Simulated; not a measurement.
# Ti2Sb2, r2SCAN +U: a self-consistent calculation at fixed positions

Program: an electronic-structure code (development build), plane waves with its own PAW datasets. The cell is a known structure type with other elements put in, at an estimated volume. It was generated, and needn't be a real material.

## Input

Lengths are in Å, energies in eV and positions fractional. Keys for the starting density, mixing and convergence are left out.

```yaml
crystal:
  lattice:
    - [5.70323553, 2.85161777, 2.85161777]
    - [2.85161777, 5.70323553, 2.85161777]
    - [2.85161777, 2.85161777, 5.70323553]
  atoms:
    - { symbol: Ti, position: [0.0, 0.0, 0.0], spin: 1.0 }
    - { symbol: Ti, position: [0.5, 0.5, 0.5], spin: -1.0 }
    - { symbol: Sb, position: [0.25, 0.25, 0.25] }
    - { symbol: Sb, position: [0.75, 0.75, 0.75] }
kpoints:
  mp_grid: { grid: [5, 5, 5], shift: [0.5, 0.5, 0.5] }
magnetization:
  spin_polarized: true
scf:
  occupations: { method: fermi_dirac }
hamiltonian:
  pseudopotentials: { kind: paw }
  xc: r2scan
  hubbard:
    projectors: all-electron-ortho-atomic
    sites: [{ species: Ti, l: d, u_eff: 2.31 }]
basis:
  ecutwfc: 500
```

## Result

- Free energy: -18005.1404 eV per cell, -4501.2851 eV per atom (its zero depends on the PAW datasets)
- Energy extrapolated to zero smearing: -18005.1248 eV per cell
- Valence electrons: 54
- k-points at the start of the run: 63 (the crystal's symmetry wasn't imposed)
- Spin: collinear
- Total spin moment of the cell: about 0.0 μB

Electrons near each atom are the smooth valence density's integral over a sphere (radii in Å: Ti 1.40, Sb 1.40). The spheres may overlap, only waves up to 11 Å⁻¹ are summed, and the values aren't ionic charges. The spin moments are the program's own, from other spheres that don't overlap.

| Atom | Electrons | Spin moment, μB |
|---|---|---|
| Ti 1 | 10.65 | 1.21 |
| Ti 2 | 10.65 | -1.21 |
| Sb 3 | 13.39 | 0.00 |
| Sb 4 | 13.39 | 0.00 |

Long-wave Fourier components of the smooth valence density, as the integral over the cell of the density times exp(-iG·r), in electrons:

| h k l | d, Å | Re | Im |
|---|---|---|---|
| 2 2 2 | 3.293 | -3.69 | 0.00 |
| 1 0 1 | 3.293 | -3.81 | 0.00 |
| 0 1 1 | 3.293 | -3.70 | 0.00 |
| 1 1 0 | 3.293 | -3.81 | 0.00 |
| 1 2 1 | 2.852 | 31.0 | 0.00 |
| 1 1 2 | 2.852 | 31.0 | 0.00 |
| 2 1 1 | 2.852 | 30.8 | 0.00 |
| 2 3 3 | 2.016 | 21.9 | 0.00 |
| 3 2 3 | 2.016 | 21.6 | 0.00 |
| 3 3 2 | 2.016 | 21.6 | 0.00 |
| 0 1 -1 | 2.016 | 21.3 | 0.00 |
| 1 -1 0 | 2.016 | 21.5 | 0.00 |
| 1 0 -1 | 2.016 | 21.5 | 0.00 |
| 3 4 3 | 1.720 | -1.42 | 0.00 |

This state isn't known to be the ground state.
